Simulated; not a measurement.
# LaAu2B2, PBE with spin-orbit coupling: a self-consistent calculation at fixed positions

Program: an electronic-structure code (development build), plane waves with its own PAW datasets. The cell is a known structure type with other elements put in, then strained and with its atoms displaced. It was generated, and needn't be a real material.

## Input

Lengths are in Å, energies in eV and positions fractional. Keys for the starting density, mixing and convergence are left out.

```yaml
crystal:
  lattice:
    - [0.084884, 4.004083, 0.00681]
    - [4.051102, 0.084884, -0.017765]
    - [2.089295, 2.036318, -4.701401]
  atoms:
    - { symbol: La, position: [0.009922, 0.040857, 0.974791] }
    - { symbol: Au, position: [0.759346, 0.249895, 0.5021] }
    - { symbol: Au, position: [0.25913, 0.757666, 0.487607] }
    - { symbol: B, position: [0.373538, 0.288068, 0.314658] }
    - { symbol: B, position: [0.708393, 0.66566, 0.650159] }
kpoints:
  mp_grid: { grid: [5, 5, 4], shift: [0.5, 0.0, 0.0] }
magnetization:
  noncollinear: true
  spin_orbit: true
scf:
  occupations: { method: fermi_dirac, width: 0.1292 }
hamiltonian:
  pseudopotentials: { kind: paw_fr }
  xc: pbe
basis:
  ecutwfc: 420
```

## Result

- Free energy: -32938.6533 eV per cell, -6587.7307 eV per atom (its zero depends on the PAW datasets)
- Energy extrapolated to zero smearing: -32938.5803 eV per cell
- Valence electrons: 55
- k-points at the start of the run: 51
- Spin: spinor wavefunctions, with every site's spin moment under 0.01 μB

Electrons near each atom are the smooth valence density's integral over a sphere (radii in Å: La 1.40, Au 1.40, B 1.15). The spheres may overlap, only waves up to 11 Å⁻¹ are summed, and the values aren't ionic charges.

| Atom | Electrons |
|---|---|
| La 1 | 8.34 |
| Au 2 | 18.46 |
| Au 3 | 18.53 |
| B 4 | 3.02 |
| B 5 | 3.07 |

Long-wave Fourier components of the smooth valence density, as its integral over the cell times exp(-iG·r), in electrons:

| h k l | d, Å | Re | Im |
|---|---|---|---|
| 0 0 1 | 4.696 | -25.8 | -0.11 |
| 0 1 1 | 3.730 | 3.87 | -1.14 |
| 0 1 0 | 3.705 | 4.60 | -1.65 |
| 1 0 0 | 3.686 | 3.69 | 0.15 |
| 1 0 1 | 3.676 | 2.30 | 0.84 |
| 1 1 1 | 2.908 | -16.3 | 0.52 |
| 1 -1 0 | 2.788 | -16.1 | 0.39 |
| 0 1 2 | 2.487 | 3.10 | 0.78 |
| 1 1 2 | 2.476 | 21.1 | -0.40 |
| 1 0 -1 | 2.470 | 5.11 | -1.33 |
| 1 1 0 | 2.468 | 20.4 | -2.27 |
| 0 1 -1 | 2.466 | 2.86 | -0.92 |
| 1 0 2 | 2.461 | 6.07 | 0.60 |
| 1 -1 -1 | 2.406 | 20.4 | -0.79 |

This state isn't known to be the ground state.
